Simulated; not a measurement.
# Ba2Dy4, PBE +U: a self-consistent calculation at fixed positions

Program: an electronic-structure code (development build), plane waves with its own PAW datasets. The cell is a known structure type with other elements put in, at an estimated volume. It was generated, and needn't be a real material.

## Input

Lengths are in Å, energies in eV and positions fractional. Keys for the starting density, mixing and convergence are left out.

```yaml
crystal:
  lattice:
    - [3.58224688, 7.16449375, 3.58224688]
    - [3.58224688, 0.0, 3.58224688]
    - [-3.58224688, 0.0, 3.58224688]
  atoms:
    - { symbol: Ba, position: [0.0, 0.0, 0.0] }
    - { symbol: Ba, position: [0.5, 0.0, 0.5] }
    - { symbol: Dy, position: [0.25, 0.25, 0.0] }
    - { symbol: Dy, position: [0.75, 0.25, 0.5] }
    - { symbol: Dy, position: [0.25, 0.75, 0.5] }
    - { symbol: Dy, position: [0.75, 0.75, 0.0] }
kpoints:
  mp_grid: { grid: [3, 4, 4], shift: [0.5, 0.5, 0.0] }
magnetization:
  spin_polarized: false
scf:
  occupations: { method: methfessel_paxton, width: 0.0173 }
hamiltonian:
  pseudopotentials: { kind: paw }
  xc: pbe
  hubbard:
    projectors: all-electron-ortho-atomic
    sites: [{ species: Dy, l: f, u_eff: 4.1 }]
basis:
  ecutwfc: 420
```

## Result

- Free energy: -54293.3861 eV per cell, -9048.8977 eV per atom (its zero depends on the PAW datasets)
- Energy extrapolated to zero smearing: -54293.3862 eV per cell
- Valence electrons: 100
- k-points at the start of the run: 18
- Spin: not polarised

Electrons near each atom are the smooth valence density's integral over a sphere (radii in Å: Ba 1.40, Dy 1.40). The spheres may overlap, only waves up to 11 Å⁻¹ are summed, and the values aren't ionic charges.

| Atom | Electrons |
|---|---|
| Ba 1 | 7.75 |
| Ba 2 | 7.75 |
| Dy 3 | 18.10 |
| Dy 4 | 18.10 |
| Dy 5 | 18.10 |
| Dy 6 | 18.10 |

Eigenvalues of the Hubbard occupation matrices (for one spin):

- Dy 3 4f: 0.00 0.00 0.97 0.98 0.98 0.99 0.99
- Dy 4 4f: 0.00 0.00 0.97 0.98 0.98 0.99 0.99
- Dy 5 4f: 0.00 0.00 0.97 0.98 0.98 0.99 0.99
- Dy 6 4f: 0.00 0.00 0.97 0.98 0.98 0.99 0.99

Long-wave Fourier components of the smooth valence density, as its integral over the cell times exp(-iG·r), in electrons:

| h k l | d, Å | Re | Im |
|---|---|---|---|
| 0 1 0 | 4.136 | 10.6 | 0.00 |
| 1 0 1 | 4.136 | 10.6 | 0.00 |
| 1 0 -1 | 4.136 | 10.6 | 0.00 |
| 2 1 0 | 4.136 | 10.7 | 0.00 |
| 1 1 1 | 3.582 | -47.7 | 0.00 |
| 1 1 -1 | 3.582 | -47.7 | 0.00 |
| 2 0 0 | 3.582 | -47.6 | 0.00 |
| 2 2 0 | 2.533 | 49.2 | 0.00 |
| 0 0 2 | 2.533 | 49.1 | 0.00 |
| 3 1 1 | 2.533 | 49.2 | 0.00 |
| 3 1 -1 | 2.533 | 49.2 | 0.00 |
| 1 -1 1 | 2.533 | 49.2 | 0.00 |
| 1 -1 -1 | 2.533 | 49.2 | 0.00 |
| 0 1 2 | 2.160 | 2.58 | 0.00 |

This state isn't known to be the ground state.
